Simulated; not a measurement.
# V2Tl2Cl6, r2SCAN: a self-consistent calculation at fixed positions

Program: an electronic-structure code (development build), plane waves with its own PAW datasets. The cell is a known structure type with other elements put in, at an estimated volume. It was generated, and needn't be a real material.

## Input

Lengths are in Å, energies in eV and positions fractional. Keys for the starting density, mixing and convergence are left out.

```yaml
crystal:
  lattice:
    - [6.960954, 0.0, 0.0]
    - [-3.480477, 6.028366, 0.0]
    - [0.0, 0.0, 5.901024]
  atoms:
    - { symbol: V, position: [0.0, 0.0, 0.0] }
    - { symbol: V, position: [0.0, 0.0, 0.5] }
    - { symbol: Tl, position: [0.3333, 0.6667, 0.75] }
    - { symbol: Tl, position: [0.6666, 0.3333, 0.25] }
    - { symbol: Cl, position: [0.1666, 0.3332, 0.25] }
    - { symbol: Cl, position: [0.8334, 0.1666, 0.75] }
    - { symbol: Cl, position: [0.6668, 0.8334, 0.25] }
    - { symbol: Cl, position: [0.8334, 0.6668, 0.75] }
    - { symbol: Cl, position: [0.1666, 0.8334, 0.25] }
    - { symbol: Cl, position: [0.3332, 0.1666, 0.75] }
kpoints:
  mp_grid: { grid: [3, 3, 3], shift: [0.0, 0.0, 0.5] }
magnetization:
  spin_polarized: false
scf:
  occupations: { method: fermi_dirac, width: 0.0357 }
  lower_state_search: "off"
hamiltonian:
  pseudopotentials: { kind: paw }
  xc: r2scan
basis:
  ecutwfc: 500
```

## Result

- Free energy: -35263.4659 eV per cell, -3526.3466 eV per atom (its zero depends on the PAW datasets)
- Energy extrapolated to zero smearing: -35263.4101 eV per cell
- Valence electrons: 94
- k-points at the start of the run: 8
- Spin: not polarised

Electrons near each atom are the smooth valence density's integral over a sphere (radii in Å: V 1.40, Tl 1.40, Cl 1.28). The spheres may overlap, only waves up to 11 Å⁻¹ are summed, and the values aren't ionic charges.

| Atom | Electrons |
|---|---|
| V 1 | 11.99 |
| V 2 | 11.99 |
| Tl 3 | 11.08 |
| Tl 4 | 11.08 |
| Cl 5 | 6.26 |
| Cl 6 | 6.26 |
| Cl 7 | 6.26 |
| Cl 8 | 6.26 |
| Cl 9 | 6.26 |
| Cl 10 | 6.26 |

Long-wave Fourier components of the smooth valence density, as its integral over the cell times exp(-iG·r), in electrons:

| h k l | d, Å | Re | Im |
|---|---|---|---|
| 0 1 0 | 6.028 | 17.9 | 0.00 |
| 1 0 0 | 6.028 | 17.9 | 0.00 |
| 1 -1 0 | 6.028 | 17.9 | 0.00 |
| 0 1 1 | 4.217 | -7.12 | 0.00 |
| 0 1 -1 | 4.217 | 7.12 | 0.00 |
| 1 0 1 | 4.217 | 7.12 | 0.00 |
| 1 0 -1 | 4.217 | -7.12 | 0.00 |
| 1 -1 1 | 4.217 | -7.12 | 0.00 |
| 1 -1 -1 | 4.217 | 7.12 | 0.00 |
| 1 1 0 | 3.481 | 25.6 | 0.00 |
| 1 -2 0 | 3.481 | 25.6 | 0.00 |
| 2 -1 0 | 3.481 | 25.6 | 0.01 |
| 0 2 0 | 3.014 | -0.76 | 0.00 |
| 2 0 0 | 3.014 | -0.76 | 0.00 |

This state isn't known to be the ground state.
